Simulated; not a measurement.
# CoIn3, PBE: a self-consistent calculation at fixed positions

Program: an electronic-structure code (development build), plane waves with its own PAW datasets. The cell is a known structure type with other elements put in, then strained and with its atoms displaced. It was generated, and needn't be a real material.

## Input

Lengths are in Å, energies in eV and positions fractional. Keys for the starting density, mixing and convergence are left out.

```yaml
crystal:
  lattice:
    - [4.385106, -0.05924, -0.069976]
    - [-0.05924, 4.679958, 0.11483]
    - [-0.069976, 0.11483, 4.477082]
  atoms:
    - { symbol: Co, position: [0.009547, 0.016296, 0.003899] }
    - { symbol: In, position: [0.983209, 0.502982, 0.483764] }
    - { symbol: In, position: [0.484364, 0.995511, 0.512706] }
    - { symbol: In, position: [0.531116, 0.495812, 0.983059] }
kpoints:
  mp_grid: { grid: [4, 4, 4], shift: [0.0, 0.5, 0.5] }
magnetization:
  spin_polarized: false
scf:
  occupations: { method: fermi_dirac }
  lower_state_search: "off"
hamiltonian:
  pseudopotentials: { kind: paw }
  xc: pbe
basis:
  ecutwfc: 420
```

## Result

- Free energy: -21917.8834 eV per cell, -5479.4709 eV per atom (its zero depends on the PAW datasets)
- Energy extrapolated to zero smearing: -21917.7988 eV per cell
- Valence electrons: 56
- k-points at the start of the run: 32
- Spin: not polarised

Electrons near each atom are the smooth valence density's integral over a sphere (radii in Å: Co 1.39, In 1.40). The spheres may overlap, only waves up to 11 Å⁻¹ are summed, and the values aren't ionic charges.

| Atom | Electrons |
|---|---|
| Co 1 | 16.08 |
| In 2 | 11.41 |
| In 3 | 11.38 |
| In 4 | 11.42 |

Long-wave Fourier components of the smooth valence density, as its integral over the cell times exp(-iG·r), in electrons:

| h k l | d, Å | Re | Im |
|---|---|---|---|
| 0 1 0 | 4.674 | 4.74 | -1.32 |
| 0 0 1 | 4.471 | 4.88 | 0.47 |
| 1 0 0 | 4.383 | 5.02 | 1.09 |
| 0 1 1 | 3.314 | 4.97 | -1.67 |
| 1 -1 0 | 3.238 | 4.90 | -2.78 |
| 1 0 -1 | 3.179 | 5.26 | 3.27 |
| 1 1 0 | 3.158 | 4.84 | -5.11 |
| 0 1 -1 | 3.154 | 5.01 | -2.18 |
| 1 0 1 | 3.083 | 5.18 | -1.85 |
| 1 -1 -1 | 2.696 | 31.8 | -0.23 |
| 1 1 1 | 2.593 | 30.8 | -1.03 |
| 1 1 -1 | 2.566 | 30.3 | -2.12 |
| 1 -1 1 | 2.554 | 30.5 | 0.85 |
| 0 2 0 | 2.337 | 28.0 | -1.80 |

This state isn't known to be the ground state.
